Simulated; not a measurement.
# Hg2Co3Er, r2SCAN: a self-consistent calculation at fixed positions

Program: an electronic-structure code (development build), plane waves with its own PAW datasets. The cell is a known structure type with other elements put in, at an estimated volume. It was generated, and needn't be a real material.

## Input

Lengths are in Å, energies in eV and positions fractional. Keys for the starting density, mixing and convergence are left out.

```yaml
crystal:
  lattice:
    - [5.95102001, 0.0, 0.0]
    - [2.97551, -5.15942082, 0.0]
    - [0.0714479, 0.0, -3.41099324]
  atoms:
    - { symbol: Hg, position: [0.333, 0.334, 0.0] }
    - { symbol: Hg, position: [0.667, 0.666, 0.0] }
    - { symbol: Co, position: [0.5, 0.5, 0.5], spin: 3.0 }
    - { symbol: Co, position: [0.0, 0.5, 0.5], spin: -3.0 }
    - { symbol: Co, position: [0.5, 0.0, 0.5], spin: 3.0 }
    - { symbol: Er, position: [0.0, 0.0, 0.0], spin: -3.0 }
kpoints:
  mp_grid: { grid: [4, 4, 5], shift: [0.0, 0.5, 0.0] }
magnetization:
  spin_polarized: true
scf:
  occupations: { method: cold, width: 0.065 }
hamiltonian:
  pseudopotentials: { kind: paw }
  xc: r2scan
basis:
  ecutwfc: 500
```

## Result

- Free energy: -55146.0132 eV per cell, -9191.0022 eV per atom (its zero depends on the PAW datasets)
- Energy extrapolated to zero smearing: -55146.0143 eV per cell
- Valence electrons: 113
- k-points at the start of the run: 40
- Spin: collinear
- Total spin moment of the cell: about -0.8 μB

Electrons near each atom are the smooth valence density's integral over a sphere (radii in Å: Hg 1.40, Co 1.39, Er 1.40). The spheres may overlap, only waves up to 11 Å⁻¹ are summed, and the values aren't ionic charges. The spin moments are the program's own, from other spheres that don't overlap.

| Atom | Electrons | Spin moment, μB |
|---|---|---|
| Hg 1 | 19.17 | 0.02 |
| Hg 2 | 19.17 | 0.02 |
| Co 3 | 16.75 | 1.78 |
| Co 4 | 16.78 | -1.53 |
| Co 5 | 16.74 | 1.79 |
| Er 6 | 19.65 | -2.84 |

Long-wave Fourier components of the smooth valence density, as its integral over the cell times exp(-iG·r), in electrons:

| h k l | d, Å | Re | Im |
|---|---|---|---|
| 0 1 0 | 5.159 | -13.7 | 0.00 |
| 1 0 0 | 5.154 | -13.5 | 0.00 |
| 1 1 0 | 5.154 | -13.5 | 0.00 |
| 0 0 1 | 3.411 | 2.92 | 0.00 |
| 1 -1 0 | 2.978 | 26.5 | 0.00 |
| 1 2 0 | 2.978 | 26.5 | 0.00 |
| 2 1 0 | 2.975 | 26.5 | 0.00 |
| 1 0 1 | 2.869 | 14.3 | 0.00 |
| 1 1 1 | 2.869 | 14.3 | 0.00 |
| 0 1 1 | 2.845 | 14.1 | 0.00 |
| 0 1 -1 | 2.845 | 14.1 | 0.00 |
| 1 0 -1 | 2.821 | 14.2 | 0.00 |
| 1 1 -1 | 2.821 | 14.2 | 0.00 |
| 0 2 0 | 2.580 | 36.8 | 0.00 |

A later search on this cell and these settings reached a state 1.2 meV per atom lower, so the state above isn't the ground state. An open f shell has many self-consistent states, and a run often ends in a higher one.
